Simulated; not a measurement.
# S2CeK, LC-ωPBE: a self-consistent calculation at fixed positions

Program: an electronic-structure code (development build), plane waves with its own PAW datasets. The cell is a known structure type with other elements put in, at an estimated volume. It was generated, and needn't be a real material.

## Input

Lengths are in Å, energies in eV and positions fractional. Keys for the starting density, mixing and convergence are left out.

```yaml
crystal:
  lattice:
    - [4.27075121, 0.0, 0.0]
    - [-2.1353751, 3.69858402, 0.0]
    - [-2.1353751, 1.23286101, 7.31935528]
  atoms:
    - { symbol: S, position: [0.23718, 0.76282, 0.71154] }
    - { symbol: S, position: [0.76282, 0.23718, 0.28846] }
    - { symbol: Ce, position: [0.5, 0.5, 0.5], spin: 1.0 }
    - { symbol: K, position: [0.0, 0.0, 0.0] }
kpoints:
  mp_grid: { grid: [5, 5, 3], shift: [0, 0, 0] }
magnetization:
  spin_polarized: true
scf:
  occupations: { method: fermi_dirac }
hamiltonian:
  pseudopotentials: { kind: paw }
  xc: lc_wpbe
basis:
  ecutwfc: 420
```

## Result

- Free energy: -9926.5579 eV per cell, -2481.6395 eV per atom (its zero depends on the PAW datasets)
- Energy extrapolated to zero smearing: -9926.5579 eV per cell
- Valence electrons: 33
- k-points at the start of the run: 24
- Spin: collinear
- Total spin moment of the cell: about 1.0 μB

Electrons near each atom are the smooth valence density's integral over a sphere (radii in Å: S 1.32, Ce 1.40, K 1.40). The spheres may overlap, only waves up to 11 Å⁻¹ are summed, and the values aren't ionic charges. The spin moments are the program's own, from other spheres that don't overlap.

| Atom | Electrons | Spin moment, μB |
|---|---|---|
| S 1 | 5.41 | -0.01 |
| S 2 | 5.41 | -0.01 |
| Ce 3 | 9.13 | 0.98 |
| K 4 | 7.83 | 0.00 |

Long-wave Fourier components of the smooth valence density, as its integral over the cell times exp(-iG·r), in electrons:

| h k l | d, Å | Re | Im |
|---|---|---|---|
| 0 0 1 | 7.319 | -4.52 | 0.00 |
| 0 0 2 | 3.660 | 5.50 | 0.00 |
| 0 1 0 | 3.647 | 0.56 | 0.00 |
| 1 0 0 | 3.647 | 0.56 | 0.00 |
| 1 -1 -1 | 3.647 | 0.56 | 0.00 |
| 0 1 1 | 3.505 | 4.61 | 0.00 |
| 1 0 -1 | 3.505 | 4.61 | 0.00 |
| 1 -1 0 | 3.505 | 4.61 | 0.00 |
| 0 1 -1 | 3.067 | 15.3 | 0.00 |
| 1 0 1 | 3.067 | 15.3 | 0.00 |
| 1 -1 -2 | 3.067 | 15.3 | 0.00 |
| 0 1 2 | 2.829 | 2.57 | 0.00 |
| 1 0 -2 | 2.829 | 2.57 | 0.00 |
| 1 -1 1 | 2.829 | 2.57 | 0.00 |

This state isn't known to be the ground state. A hybrid can settle in a wrong state on a partly filled d or f shell, so these values are doubtful.
